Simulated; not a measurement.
# Mo2Ir4, r2SCAN: a self-consistent calculation at fixed positions

Program: an electronic-structure code (development build), plane waves with its own PAW datasets. The cell is a known structure type with other elements put in, at an estimated volume. It was generated, and needn't be a real material.

## Input

Lengths are in Å, energies in eV and positions fractional. Keys for the starting density, mixing and convergence are left out.

```yaml
crystal:
  lattice:
    - [0.0, 3.47073, 3.47073]
    - [3.47073, 0.0, 3.47073]
    - [3.47073, 3.47073, 0.0]
  atoms:
    - { symbol: Mo, position: [0.0, 0.0, 0.0] }
    - { symbol: Mo, position: [0.25, 0.25, 0.25] }
    - { symbol: Ir, position: [0.625, 0.625, 0.625] }
    - { symbol: Ir, position: [0.125, 0.625, 0.625] }
    - { symbol: Ir, position: [0.625, 0.625, 0.125] }
    - { symbol: Ir, position: [0.625, 0.125, 0.625] }
kpoints:
  mp_grid: { grid: [5, 5, 5], shift: [0.0, 0.0, 0.0] }
magnetization:
  spin_polarized: false
scf:
  occupations: { method: gaussian, width: 0.021 }
  lower_state_search: "off"
hamiltonian:
  pseudopotentials: { kind: paw }
  xc: r2scan
basis:
  ecutwfc: 500
```

## Result

- Free energy: -57727.7567 eV per cell, -9621.2928 eV per atom (its zero depends on the PAW datasets)
- Energy extrapolated to zero smearing: -57727.7561 eV per cell
- Valence electrons: 96
- k-points at the start of the run: 10
- Spin: not polarised

Electrons near each atom are the smooth valence density's integral over a sphere (radii in Å: Mo 1.40, Ir 1.40). The spheres may overlap, only waves up to 11 Å⁻¹ are summed, and the values aren't ionic charges.

| Atom | Electrons |
|---|---|
| Mo 1 | 12.63 |
| Mo 2 | 12.63 |
| Ir 3 | 16.85 |
| Ir 4 | 16.85 |
| Ir 5 | 16.85 |
| Ir 6 | 16.85 |

Long-wave Fourier components of the smooth valence density, as its integral over the cell times exp(-iG·r), in electrons:

| h k l | d, Å | Re | Im |
|---|---|---|---|
| 0 1 0 | 4.008 | -7.77 | 7.77 |
| 1 0 0 | 4.008 | -7.77 | 7.77 |
| 1 1 1 | 4.008 | -7.77 | -7.77 |
| 0 0 1 | 4.008 | -7.77 | 7.77 |
| 0 1 -1 | 2.454 | 11.9 | 0.00 |
| 1 0 -1 | 2.454 | 11.9 | 0.00 |
| 1 1 2 | 2.454 | 11.9 | 0.00 |
| 1 2 1 | 2.454 | 11.9 | 0.00 |
| 1 -1 0 | 2.454 | 11.9 | 0.00 |
| 2 1 1 | 2.454 | 11.9 | 0.00 |
| 0 2 1 | 2.093 | 13.4 | 13.4 |
| 1 2 2 | 2.093 | 13.4 | -13.4 |
| 2 0 1 | 2.093 | 13.4 | 13.4 |
| 2 1 2 | 2.093 | 13.4 | -13.4 |

This state isn't known to be the ground state.
